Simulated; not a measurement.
# O8La4AuLi, r2SCAN: a self-consistent calculation at fixed positions

Program: an electronic-structure code (development build), plane waves with its own PAW datasets. The cell is disordered. It was generated, and needn't be a real material.

## Input

Lengths are in Å, energies in eV and positions fractional. Keys for the starting density, mixing and convergence are left out.

```yaml
crystal:
  lattice:
    - [5.687339, -0.325794, -0.458639]
    - [0.073385, 5.912042, 1.111621]
    - [0.090783, 0.349867, 6.365344]
  atoms:
    - { symbol: O, position: [0.858978, 0.969714, 0.734977] }
    - { symbol: O, position: [0.764309, 0.319851, 0.887874] }
    - { symbol: O, position: [0.755346, 0.72809, 0.987411] }
    - { symbol: O, position: [0.52692, 0.542962, 0.709892] }
    - { symbol: La, position: [0.873868, 0.372755, 0.501519] }
    - { symbol: La, position: [0.185705, 0.064879, 0.016959] }
    - { symbol: La, position: [0.217698, 0.88961, 0.561233] }
    - { symbol: La, position: [0.697854, 0.915157, 0.289848] }
    - { symbol: Au, position: [0.041, 0.551277, 0.935114] }
    - { symbol: O, position: [0.620056, 0.515075, 0.161345] }
    - { symbol: O, position: [0.296813, 0.324675, 0.652472] }
    - { symbol: O, position: [0.614178, 0.802702, 0.746527] }
    - { symbol: O, position: [0.450805, 0.63018, 0.939938] }
    - { symbol: Li, position: [0.293145, 0.406402, 0.264286] }
kpoints:
  mp_grid: { grid: [3, 3, 3], shift: [0.5, 0.5, 0.0] }
magnetization:
  spin_polarized: false
scf:
  occupations: { method: fermi_dirac }
  lower_state_search: "off"
hamiltonian:
  pseudopotentials: { kind: paw }
  xc: r2scan
basis:
  ecutwfc: 500
```

## Result

- Free energy: -42955.6491 eV per cell, -3068.2606 eV per atom (its zero depends on the PAW datasets)
- Energy extrapolated to zero smearing: -42955.5339 eV per cell
- Valence electrons: 114
- k-points at the start of the run: 14
- Spin: not polarised

Electrons near each atom are the smooth valence density's integral over a sphere (radii in Å: O 0.95, La 1.40, Au 1.40, Li 1.40). The spheres may overlap, only waves up to 11 Å⁻¹ are summed, and the values aren't ionic charges.

| Atom | Electrons |
|---|---|
| O 1 | 5.62 |
| O 2 | 5.54 |
| O 3 | 5.62 |
| O 4 | 5.45 |
| La 5 | 8.25 |
| La 6 | 8.27 |
| La 7 | 8.36 |
| La 8 | 8.33 |
| Au 9 | 18.07 |
| O 10 | 5.58 |
| O 11 | 5.53 |
| O 12 | 5.62 |
| O 13 | 5.52 |
| Li 14 | 3.01 |

Long-wave Fourier components of the smooth valence density, as the integral over the cell of the density times exp(-iG·r), in electrons:

| h k l | d, Å | Re | Im |
|---|---|---|---|
| 0 0 1 | 6.181 | 18.0 | 20.9 |
| 0 1 0 | 5.837 | -15.8 | 11.6 |
| 1 0 0 | 5.696 | 6.89 | 8.03 |
| 0 1 1 | 4.852 | -18.4 | 2.37 |
| 1 0 -1 | 4.313 | 3.94 | -1.12 |
| 1 -1 0 | 4.168 | 6.15 | 5.05 |
| 1 0 1 | 4.075 | 8.67 | 5.94 |
| 1 1 0 | 3.990 | -6.02 | -7.69 |
| 1 -1 -1 | 3.851 | 3.06 | -1.54 |
| 0 1 -1 | 3.819 | -11.3 | 14.5 |
| 1 1 1 | 3.555 | -8.50 | 2.93 |
| 1 1 -1 | 3.182 | -6.35 | -1.44 |
| 1 -1 1 | 3.162 | -6.00 | -1.90 |
| 0 0 2 | 3.091 | 5.80 | 3.91 |

This state isn't known to be the ground state.
